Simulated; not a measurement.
# As2CaZn2, a composed functional: a self-consistent calculation at fixed positions

Program: an electronic-structure code (development build), plane waves with its own PAW datasets. The cell is a known structure type with other elements put in, at an estimated volume, with no exact symmetry. It was generated, and needn't be a real material.

## Input

Lengths are in Å, energies in eV and positions fractional. Keys for the starting density, mixing and convergence are left out.

```yaml
crystal:
  lattice:
    - [4.2459721, 0.01350015, -0.01849633]
    - [-2.11129462, 3.74837936, -0.09118819]
    - [-0.03115278, -0.19533336, 6.97636486]
  atoms:
    - { symbol: As, position: [0.321969, 0.646643, 0.251685] }
    - { symbol: As, position: [0.673291, 0.341227, 0.739019] }
    - { symbol: Ca, position: [0.004004, 0.004286, 0.99453] }
    - { symbol: Zn, position: [0.312028, 0.640819, 0.632465] }
    - { symbol: Zn, position: [0.671351, 0.346529, 0.380743] }
kpoints:
  mp_grid: { grid: [3, 3, 2], shift: [0, 0, 0] }
magnetization:
  spin_polarized: false
scf:
  occupations: { method: gaussian, width: 0.1358 }
hamiltonian:
  pseudopotentials: { kind: paw }
  xc: { preset: r2scan0, exx: 0.24 }
basis:
  ecutwfc: 500
```

## Result

The hybrid ran on the mesh above. Its free energy and density were then corrected to a 5×5×3 mesh, by adding the change that an r2SCAN run showed between the two meshes.

- Free energy: -18201.6088 eV per cell, -3640.3218 eV per atom (its zero depends on the PAW datasets)
- Valence electrons: 64
- k-points at the start of the run: 10
- Spin: not polarised

Electrons near each atom are the smooth valence density's integral over a sphere (radii in Å: As 1.40, Ca 1.40, Zn 1.40). The spheres may overlap, only waves up to 11 Å⁻¹ are summed, and the values aren't ionic charges.

| Atom | Electrons |
|---|---|
| As 1 | 14.21 |
| As 2 | 14.28 |
| Ca 3 | 8.35 |
| Zn 4 | 11.17 |
| Zn 5 | 11.17 |

Long-wave Fourier components of the smooth valence density, as its integral over the cell times exp(-iG·r), in electrons:

| h k l | d, Å | Re | Im |
|---|---|---|---|
| 0 0 1 | 6.968 | -8.02 | 0.86 |
| 0 1 0 | 3.751 | -18.0 | -1.14 |
| 1 0 0 | 3.704 | -11.8 | -0.73 |
| 1 -1 0 | 3.686 | -13.0 | 0.16 |
| 0 0 2 | 3.484 | -16.1 | -0.83 |
| 0 1 -1 | 3.381 | 6.38 | 0.91 |
| 1 0 -1 | 3.319 | 19.6 | -1.21 |
| 1 -1 1 | 3.284 | 19.9 | 0.49 |
| 1 -1 -1 | 3.232 | 4.32 | 1.68 |
| 0 1 1 | 3.230 | 21.1 | 1.24 |
| 1 0 1 | 3.225 | 3.85 | -0.60 |
| 0 1 -2 | 2.625 | 4.34 | -2.24 |
| 1 0 -2 | 2.583 | 25.7 | 1.13 |
| 1 -1 2 | 2.557 | 25.7 | -0.35 |

This state isn't known to be the ground state.
